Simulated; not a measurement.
# C7Sc6SiRh2, PBE: a self-consistent calculation at fixed positions

Program: an electronic-structure code (development build), plane waves with its own PAW datasets. The cell is a crystal's, with a point defect. It was generated, and needn't be a real material.

## Input

Lengths are in Å, energies in eV and positions fractional. Keys for the starting density, mixing and convergence are left out.

```yaml
crystal:
  lattice:
    - [5.677566, 0.042076, -0.066577]
    - [2.792745, -6.509381, -0.137154]
    - [1.636543, -0.079559, -5.597238]
  atoms:
    - { symbol: C, position: [0.288052, 0.25553, 0.918943] }
    - { symbol: C, position: [0.451458, 0.258428, 0.075957] }
    - { symbol: C, position: [0.708734, 0.735204, 0.089134] }
    - { symbol: C, position: [0.545234, 0.749962, 0.919627] }
    - { symbol: Sc, position: [0.312241, 0.379086, 0.497349] }
    - { symbol: Sc, position: [0.693259, 0.620394, 0.500295] }
    - { symbol: Sc, position: [0.751205, 0.996999, 0.748592] }
    - { symbol: Sc, position: [0.244333, 0.002461, 0.239549] }
    - { symbol: C, position: [0.052099, 0.739773, 0.416942] }
    - { symbol: C, position: [0.20677, 0.739571, 0.590956] }
    - { symbol: Si, position: [0.960053, 0.249909, 0.575464] }
    - { symbol: C, position: [0.779583, 0.268159, 0.423884] }
    - { symbol: Rh, position: [0.264788, 0.005424, 0.726225] }
    - { symbol: Rh, position: [0.737165, 0.99573, 0.256992] }
    - { symbol: Sc, position: [0.188595, 0.6285, 0.003691] }
    - { symbol: Sc, position: [0.819796, 0.371826, 0.008902] }
kpoints:
  mp_grid: { grid: [4, 3, 3], shift: [0.5, 0.0, 0.0] }
magnetization:
  spin_polarized: false
scf:
  occupations: { method: fermi_dirac }
  lower_state_search: "off"
hamiltonian:
  pseudopotentials: { kind: paw }
  xc: pbe
basis:
  ecutwfc: 420
```

## Result

- Free energy: -28016.6958 eV per cell, -1751.0435 eV per atom (its zero depends on the PAW datasets)
- Energy extrapolated to zero smearing: -28016.6064 eV per cell
- Valence electrons: 132
- k-points at the start of the run: 18
- Spin: not polarised

Electrons near each atom are the smooth valence density's integral over a sphere (radii in Å: C 1.06, Sc 1.40, Si 1.40, Rh 1.40). The spheres may overlap, only waves up to 11 Å⁻¹ are summed, and the values aren't ionic charges.

| Atom | Electrons |
|---|---|
| C 1 | 3.94 |
| C 2 | 3.91 |
| C 3 | 3.89 |
| C 4 | 3.90 |
| Sc 5 | 9.77 |
| Sc 6 | 9.72 |
| Sc 7 | 9.79 |
| Sc 8 | 9.78 |
| C 9 | 3.89 |
| C 10 | 3.87 |
| Si 11 | 5.26 |
| C 12 | 4.15 |
| Rh 13 | 16.52 |
| Rh 14 | 16.30 |
| Sc 15 | 9.62 |
| Sc 16 | 9.70 |

Long-wave Fourier components of the smooth valence density, as its integral over the cell times exp(-iG·r), in electrons:

| h k l | d, Å | Re | Im |
|---|---|---|---|
| 0 1 0 | 6.527 | 21.1 | 0.33 |
| 0 0 1 | 5.575 | -1.89 | -1.18 |
| 1 0 0 | 5.055 | -2.20 | -0.43 |
| 1 1 0 | 4.973 | -3.32 | 0.48 |
| 1 1 1 | 4.368 | 13.6 | -0.87 |
| 1 0 1 | 4.348 | 15.6 | -0.38 |
| 0 1 1 | 4.309 | -1.43 | 0.22 |
| 0 1 -1 | 4.173 | -1.27 | -1.24 |
| 1 -1 0 | 3.435 | -1.09 | -1.21 |
| 1 2 0 | 3.358 | -3.07 | 0.20 |
| 1 0 -1 | 3.339 | -12.2 | 1.37 |
| 1 1 -1 | 3.283 | -11.3 | 0.09 |
| 0 2 0 | 3.264 | 17.4 | -0.24 |
| 1 2 1 | 3.180 | -8.17 | 1.58 |

This state isn't known to be the ground state.
